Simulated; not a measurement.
# Se4SnCdC2, PBE: a self-consistent calculation at fixed positions

Program: an electronic-structure code (development build), plane waves with its own PAW datasets. The cell is a known structure type with other elements put in, then strained and with its atoms displaced. It was generated, and needn't be a real material.

## Input

Lengths are in Å, energies in eV and positions fractional. Keys for the starting density, mixing and convergence are left out.

```yaml
crystal:
  lattice:
    - [-0.012508, 5.744094, 0.04038]
    - [5.658479, -0.012508, -0.165976]
    - [2.985214, 2.826325, -5.58011]
  atoms:
    - { symbol: Se, position: [0.439621, 0.401934, 0.705905] }
    - { symbol: Se, position: [0.563937, 0.08953, 0.282277] }
    - { symbol: Se, position: [0.866097, 0.812093, 0.737318] }
    - { symbol: Se, position: [0.081036, 0.578715, 0.246288] }
    - { symbol: Sn, position: [0.514641, 0.51892, 0.976041] }
    - { symbol: Cd, position: [0.944558, 0.994181, 0.029391] }
    - { symbol: C, position: [0.790155, 0.292957, 0.455943] }
    - { symbol: C, position: [0.281753, 0.773536, 0.474621] }
kpoints:
  mp_grid: { grid: [4, 4, 3], shift: [0.5, 0.0, 0.0] }
magnetization:
  spin_polarized: false
scf:
  occupations: { method: fermi_dirac, width: 0.0196 }
  lower_state_search: "off"
hamiltonian:
  pseudopotentials: { kind: paw }
  xc: pbe
basis:
  ecutwfc: 420
```

## Result

- Free energy: -36645.8520 eV per cell, -4580.7315 eV per atom (its zero depends on the PAW datasets)
- Energy extrapolated to zero smearing: -36645.8482 eV per cell
- Valence electrons: 106
- k-points at the start of the run: 24
- Spin: not polarised

Electrons near each atom are the smooth valence density's integral over a sphere (radii in Å: Se 1.40, Sn 1.40, Cd 1.40, C 1.06). The spheres may overlap, only waves up to 11 Å⁻¹ are summed, and the values aren't ionic charges.

| Atom | Electrons |
|---|---|
| Se 1 | 14.97 |
| Se 2 | 15.30 |
| Se 3 | 15.35 |
| Se 4 | 15.35 |
| Sn 5 | 12.86 |
| Cd 6 | 18.79 |
| C 7 | 3.45 |
| C 8 | 3.39 |

Long-wave Fourier components of the smooth valence density, as its integral over the cell times exp(-iG·r), in electrons:

| h k l | d, Å | Re | Im |
|---|---|---|---|
| 0 0 1 | 5.510 | 14.4 | -3.08 |
| 0 1 1 | 5.153 | 0.03 | -4.94 |
| 1 0 0 | 5.123 | 0.87 | 10.7 |
| 1 0 1 | 5.064 | 4.68 | -1.28 |
| 0 1 0 | 4.913 | -0.85 | 6.00 |
| 1 -1 0 | 4.036 | 18.2 | -3.82 |
| 1 1 1 | 4.021 | 18.6 | 12.9 |
| 1 -1 -1 | 3.339 | 19.6 | -38.6 |
| 1 1 2 | 3.298 | 43.1 | -40.4 |
| 1 1 0 | 3.200 | 14.4 | 40.1 |
| 1 -1 1 | 3.178 | 29.8 | 48.8 |
| 0 1 2 | 3.166 | 10.5 | -2.33 |
| 1 0 -1 | 3.114 | 13.4 | 10.8 |
| 1 0 2 | 3.075 | 3.56 | -5.55 |

This state isn't known to be the ground state.
